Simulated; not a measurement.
# CaI2Ag2Cd2, r2SCAN: a self-consistent calculation at fixed positions

Program: an electronic-structure code (development build), plane waves with its own PAW datasets. The cell is a stack of two films. It was generated, and needn't be a real material.

## Input

Lengths are in Å, energies in eV and positions fractional. Keys for the starting density, mixing and convergence are left out.

```yaml
crystal:
  lattice:
    - [4.591806, -0.040738, 0.002752]
    - [2.331182, -4.094139, -0.05255]
    - [0.006626, 0.149916, 11.202522]
  atoms:
    - { symbol: Ca, position: [0.847937, 0.347214, 0.302797] }
    - { symbol: I, position: [0.208443, 0.798811, 0.496214] }
    - { symbol: I, position: [0.522856, 0.971094, 0.114294] }
    - { symbol: Ag, position: [0.690007, 0.240249, 0.672064] }
    - { symbol: Ag, position: [0.939693, 0.638581, 0.882676] }
    - { symbol: Cd, position: [0.347826, 0.9748, 0.788905] }
    - { symbol: Cd, position: [0.564489, 0.366131, 0.973533] }
kpoints:
  mp_grid: { grid: [5, 5, 2], shift: [0.0, 0.0, 0.0] }
magnetization:
  spin_polarized: false
scf:
  occupations: { method: fermi_dirac }
  lower_state_search: "off"
hamiltonian:
  pseudopotentials: { kind: paw }
  xc: r2scan
basis:
  ecutwfc: 500
```

## Result

- Free energy: -48622.9868 eV per cell, -6946.1410 eV per atom (its zero depends on the PAW datasets)
- Energy extrapolated to zero smearing: -48622.9374 eV per cell
- Valence electrons: 122
- k-points at the start of the run: 26
- Spin: not polarised

Electrons near each atom are the smooth valence density's integral over a sphere (radii in Å: Ca 1.40, I 1.40, Ag 1.40, Cd 1.40). The spheres may overlap, only waves up to 11 Å⁻¹ are summed, and the values aren't ionic charges.

| Atom | Electrons |
|---|---|
| Ca 1 | 8.28 |
| I 2 | 15.09 |
| I 3 | 15.18 |
| Ag 4 | 17.94 |
| Ag 5 | 18.13 |
| Cd 6 | 18.76 |
| Cd 7 | 18.85 |

Long-wave Fourier components of the smooth valence density, as its integral over the cell times exp(-iG·r), in electrons:

| h k l | d, Å | Re | Im |
|---|---|---|---|
| 0 0 1 | 11.200 | 21.7 | 30.7 |
| 0 0 2 | 5.600 | 3.35 | 8.18 |
| 0 1 0 | 4.072 | 8.49 | -4.15 |
| 1 1 0 | 4.030 | 9.96 | -1.47 |
| 1 0 0 | 3.970 | -20.2 | 7.95 |
| 0 1 -1 | 3.860 | -9.04 | -6.92 |
| 1 1 -1 | 3.806 | -21.4 | 3.21 |
| 0 1 1 | 3.795 | -5.84 | -0.60 |
| 1 1 1 | 3.778 | -29.2 | 11.6 |
| 1 0 1 | 3.759 | -15.2 | 9.30 |
| 0 0 3 | 3.733 | -4.19 | -1.21 |
| 1 0 -1 | 3.725 | -18.0 | 13.9 |
| 0 1 -2 | 3.336 | -0.81 | 29.6 |
| 1 1 -2 | 3.289 | 12.1 | 26.2 |

This state isn't known to be the ground state.
